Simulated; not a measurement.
# Li2P2H4O3, r2SCAN: a self-consistent calculation at fixed positions

Program: an electronic-structure code (development build), plane waves with its own PAW datasets. The cell is a crystal's, with a point defect. It was generated, and needn't be a real material.

## Input

Lengths are in Å, energies in eV and positions fractional. Keys for the starting density, mixing and convergence are left out.

```yaml
crystal:
  lattice:
    - [-0.006475, 5.266978, 0.002276]
    - [4.647817, -2.639192, 0.000748]
    - [2.032985, -0.005162, -6.152133]
  atoms:
    - { symbol: Li, position: [0.251189, 0.994532, 0.005759] }
    - { symbol: Li, position: [0.757724, 0.0075, 0.996956] }
    - { symbol: P, position: [0.802872, 0.616545, 0.737435] }
    - { symbol: P, position: [0.185995, 0.380797, 0.268735] }
    - { symbol: H, position: [0.65835, 0.693269, 0.579838] }
    - { symbol: H, position: [0.960869, 0.305757, 0.418116] }
    - { symbol: H, position: [0.337809, 0.300422, 0.422238] }
    - { symbol: H, position: [0.026931, 0.693654, 0.580707] }
    - { symbol: O, position: [0.087166, 0.173272, 0.142422] }
    - { symbol: O, position: [0.654999, 0.291854, 0.842256] }
    - { symbol: O, position: [0.364563, 0.716316, 0.157195] }
kpoints:
  mp_grid: { grid: [4, 4, 3], shift: [0.5, 0.5, 0.5] }
magnetization:
  spin_polarized: false
scf:
  occupations: { method: fermi_dirac }
  lower_state_search: "off"
hamiltonian:
  pseudopotentials: { kind: paw }
  xc: r2scan
total_charge: 2
basis:
  ecutwfc: 500
```

## Result

- Free energy: -3702.2187 eV per cell, -336.5653 eV per atom (its zero depends on the PAW datasets)
- Energy extrapolated to zero smearing: -3702.1252 eV per cell
- Valence electrons: 36
- k-points at the start of the run: 24
- Spin: not polarised

Electrons near each atom are the smooth valence density's integral over a sphere (radii in Å: Li 1.40, P 1.39, H 0.66, O 0.95). The spheres may overlap, only waves up to 11 Å⁻¹ are summed, and the values aren't ionic charges.

| Atom | Electrons |
|---|---|
| Li 1 | 3.25 |
| Li 2 | 3.38 |
| P 3 | 6.36 |
| P 4 | 8.19 |
| H 5 | 0.74 |
| H 6 | 0.78 |
| H 7 | 0.75 |
| H 8 | 0.74 |
| O 9 | 5.95 |
| O 10 | 5.86 |
| O 11 | 5.87 |

Long-wave Fourier components of the smooth valence density, as its integral over the cell times exp(-iG·r), in electrons:

| h k l | d, Å | Re | Im |
|---|---|---|---|
| 0 0 1 | 6.153 | 10.8 | -4.68 |
| 1 -1 0 | 4.526 | 0.54 | 3.19 |
| 1 0 0 | 4.518 | 0.81 | -2.45 |
| 0 1 0 | 4.411 | -0.84 | -4.77 |
| 0 1 1 | 4.275 | 5.64 | -5.19 |
| 1 -1 -1 | 3.965 | -15.4 | 5.41 |
| 1 0 1 | 3.956 | -15.5 | -4.71 |
| 1 -1 1 | 3.394 | 10.7 | -1.64 |
| 1 0 -1 | 3.392 | 11.2 | 1.57 |
| 0 1 -1 | 3.148 | 4.38 | -0.41 |
| 0 0 2 | 3.076 | -2.78 | -4.50 |
| 0 1 2 | 3.003 | 12.8 | -1.80 |
| 1 -1 -2 | 2.760 | -6.07 | 3.40 |
| 1 0 2 | 2.756 | -6.51 | -2.92 |

This state isn't known to be the ground state.
